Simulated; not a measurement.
# Ru2TbGe2, PBE: a self-consistent calculation at fixed positions

Program: an electronic-structure code (development build), plane waves with its own PAW datasets. The cell matches entry 1538031 of the Crystallography Open Database, at 1.045 times its volume per atom.

## Input

Lengths are in Å, energies in eV and positions fractional. Keys for the starting density, mixing and convergence are left out.

```yaml
crystal:
  lattice:
    - [0.0, 4.283022, 0.0]
    - [4.283022, 0.0, 0.0]
    - [2.141511, 2.141511, -5.01208]
  atoms:
    - { symbol: Ru, position: [0.75, 0.25, 0.5] }
    - { symbol: Ru, position: [0.25, 0.75, 0.5] }
    - { symbol: Tb, position: [0.0, 0.0, 0.0] }
    - { symbol: Ge, position: [0.369, 0.369, 0.262] }
    - { symbol: Ge, position: [0.631, 0.631, 0.738] }
kpoints:
  mp_grid: { grid: [5, 5, 4], shift: [0.0, 0.0, 0.0] }
magnetization:
  spin_polarized: false
scf:
  occupations: { method: fermi_dirac }
  lower_state_search: "off"
hamiltonian:
  pseudopotentials: { kind: paw }
  xc: pbe
basis:
  ecutwfc: 420
```

## Result

- Free energy: -30289.0490 eV per cell, -6057.8098 eV per atom (its zero depends on the PAW datasets)
- Energy extrapolated to zero smearing: -30288.5906 eV per cell
- Valence electrons: 79
- k-points at the start of the run: 33
- Spin: not polarised

Electrons near each atom are the smooth valence density's integral over a sphere (radii in Å: Ru 1.40, Tb 1.40, Ge 1.40). The spheres may overlap, only waves up to 11 Å⁻¹ are summed, and the values aren't ionic charges.

| Atom | Electrons |
|---|---|
| Ru 1 | 15.31 |
| Ru 2 | 15.31 |
| Tb 3 | 16.77 |
| Ge 4 | 13.43 |
| Ge 5 | 13.43 |

Long-wave Fourier components of the smooth valence density, as its integral over the cell times exp(-iG·r), in electrons:

| h k l | d, Å | Re | Im |
|---|---|---|---|
| 0 0 1 | 5.012 | -12.9 | 0.00 |
| 0 1 0 | 3.939 | -1.17 | 0.00 |
| 0 1 1 | 3.939 | -1.17 | 0.00 |
| 1 0 0 | 3.939 | -1.17 | 0.00 |
| 1 0 1 | 3.939 | -1.17 | 0.00 |
| 1 1 1 | 3.029 | 11.6 | 0.00 |
| 1 -1 0 | 3.029 | 11.6 | 0.00 |
| 0 1 2 | 2.635 | 24.4 | 0.00 |
| 0 1 -1 | 2.635 | 24.4 | 0.00 |
| 1 0 2 | 2.635 | 24.4 | 0.00 |
| 1 0 -1 | 2.635 | 24.4 | 0.00 |
| 1 1 0 | 2.592 | 25.6 | 0.00 |
| 1 1 2 | 2.592 | 25.6 | 0.00 |
| 1 -1 1 | 2.592 | 25.6 | 0.00 |

This state isn't known to be the ground state.
